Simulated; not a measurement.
# B6Si, r2SCAN: a self-consistent calculation at fixed positions

Program: an electronic-structure code (development build), plane waves with its own PAW datasets. The cell is a known structure type with other elements put in, at an estimated volume, with no exact symmetry. It was generated, and needn't be a real material.

## Input

Lengths are in Å, energies in eV and positions fractional. Keys for the starting density, mixing and convergence are left out.

```yaml
crystal:
  lattice:
    - [4.17379754, 0.06985124, -0.02574587]
    - [0.06985124, 4.24315595, -0.06325258]
    - [-0.02574587, -0.06325258, 4.17640461]
  atoms:
    - { symbol: B, position: [0.214038, 0.459966, 0.484231] }
    - { symbol: B, position: [0.486708, 0.231993, 0.496261] }
    - { symbol: B, position: [0.784122, 0.497242, 0.500472] }
    - { symbol: B, position: [0.525043, 0.786909, 0.513875] }
    - { symbol: B, position: [0.50166, 0.513061, 0.215798] }
    - { symbol: B, position: [0.501413, 0.495746, 0.772861] }
    - { symbol: Si, position: [0.955878, 0.032197, 0.998386] }
kpoints:
  mp_grid: { grid: [4, 4, 4], shift: [0.0, 0.5, 0.0] }
magnetization:
  spin_polarized: false
scf:
  occupations: { method: fermi_dirac }
  lower_state_search: "off"
hamiltonian:
  pseudopotentials: { kind: paw }
  xc: r2scan
basis:
  ecutwfc: 500
```

## Result

- Free energy: -1572.9961 eV per cell, -224.7137 eV per atom (its zero depends on the PAW datasets)
- Energy extrapolated to zero smearing: -1572.9951 eV per cell
- Valence electrons: 22
- k-points at the start of the run: 32
- Spin: not polarised

Electrons near each atom are the smooth valence density's integral over a sphere (radii in Å: B 1.15, Si 1.40). The spheres may overlap, only waves up to 11 Å⁻¹ are summed, and the values aren't ionic charges.

| Atom | Electrons |
|---|---|
| B 1 | 3.71 |
| B 2 | 3.91 |
| B 3 | 3.76 |
| B 4 | 3.48 |
| B 5 | 3.61 |
| B 6 | 3.74 |
| Si 7 | 2.41 |

Long-wave Fourier components of the smooth valence density, as its integral over the cell times exp(-iG·r), in electrons:

| h k l | d, Å | Re | Im |
|---|---|---|---|
| 0 1 0 | 4.240 | -5.73 | -0.87 |
| 0 0 1 | 4.175 | -5.67 | -0.02 |
| 1 0 0 | 4.172 | -5.56 | 0.67 |
| 1 1 0 | 3.024 | 2.06 | -0.08 |
| 0 1 -1 | 3.020 | 2.78 | 0.19 |
| 1 0 -1 | 2.968 | 2.65 | 0.26 |
| 1 0 1 | 2.934 | 2.28 | -0.04 |
| 0 1 1 | 2.932 | 2.53 | 0.46 |
| 1 -1 0 | 2.926 | 3.03 | 0.38 |
| 1 1 -1 | 2.484 | 1.96 | -0.04 |
| 1 1 1 | 2.415 | 1.94 | 0.06 |
| 1 -1 1 | 2.410 | 0.93 | 0.20 |
| 1 -1 -1 | 2.382 | 0.67 | 0.15 |
| 0 2 0 | 2.120 | 1.43 | 0.42 |

This state isn't known to be the ground state.
